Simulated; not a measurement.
# Se4ClIn2, HSE06: a self-consistent calculation at fixed positions

Program: an electronic-structure code (development build), plane waves with its own PAW datasets. The cell is a known structure type with other elements put in, at an estimated volume. It was generated, and needn't be a real material.

## Input

Lengths are in Å, energies in eV and positions fractional. Keys for the starting density, mixing and convergence are left out.

```yaml
crystal:
  lattice:
    - [0.0, 5.750234, 0.0]
    - [5.750234, 0.0, 0.0]
    - [2.875117, 2.875117, -5.885909]
  atoms:
    - { symbol: Se, position: [0.367, 0.407, 0.726] }
    - { symbol: Se, position: [0.593, 0.093, 0.274] }
    - { symbol: Se, position: [0.907, 0.867, 0.726] }
    - { symbol: Se, position: [0.133, 0.633, 0.274] }
    - { symbol: Cl, position: [0.0, 0.0, 0.0] }
    - { symbol: In, position: [0.75, 0.25, 0.5] }
    - { symbol: In, position: [0.5, 0.5, 0.0] }
kpoints:
  mp_grid: { grid: [2, 2, 2], shift: [0, 0, 0] }
magnetization:
  spin_polarized: false
scf:
  occupations: { method: fermi_dirac }
hamiltonian:
  pseudopotentials: { kind: paw }
  xc: hse06
basis:
  ecutwfc: 420
```

## Result

The hybrid ran on the mesh above. Its free energy and density were then corrected to a 4×4×3 mesh, by adding the change that a PBE run showed between the two meshes.

- Free energy: -34165.0109 eV per cell, -4880.7158 eV per atom (its zero depends on the PAW datasets)
- Valence electrons: 97
- k-points at the start of the run: 4
- Spin: not polarised

Electrons near each atom are the smooth valence density's integral over a sphere (radii in Å: Se 1.40, Cl 1.28, In 1.40). The spheres may overlap, only waves up to 11 Å⁻¹ are summed, and the values aren't ionic charges.

| Atom | Electrons |
|---|---|
| Se 1 | 14.95 |
| Se 2 | 14.95 |
| Se 3 | 14.95 |
| Se 4 | 14.95 |
| Cl 5 | 6.16 |
| In 6 | 11.52 |
| In 7 | 11.49 |

Long-wave Fourier components of the smooth valence density, as its integral over the cell times exp(-iG·r), in electrons:

| h k l | d, Å | Re | Im |
|---|---|---|---|
| 0 0 1 | 5.886 | -2.85 | 0.00 |
| 0 1 0 | 5.167 | -4.95 | -5.10 |
| 0 1 1 | 5.167 | -4.95 | 5.10 |
| 1 0 0 | 5.167 | -4.95 | 5.10 |
| 1 0 1 | 5.167 | -4.95 | -5.10 |
| 1 1 1 | 4.066 | 3.89 | 0.00 |
| 1 -1 0 | 4.066 | 3.89 | 0.00 |
| 1 1 0 | 3.345 | 20.5 | 45.2 |
| 1 1 2 | 3.345 | 20.5 | -45.2 |
| 1 -1 1 | 3.345 | 20.5 | 45.2 |
| 1 -1 -1 | 3.345 | 20.5 | -45.2 |
| 0 1 2 | 3.241 | -4.12 | -10.9 |
| 0 1 -1 | 3.241 | -4.12 | 10.9 |
| 1 0 2 | 3.241 | -4.12 | 10.9 |

This state isn't known to be the ground state.
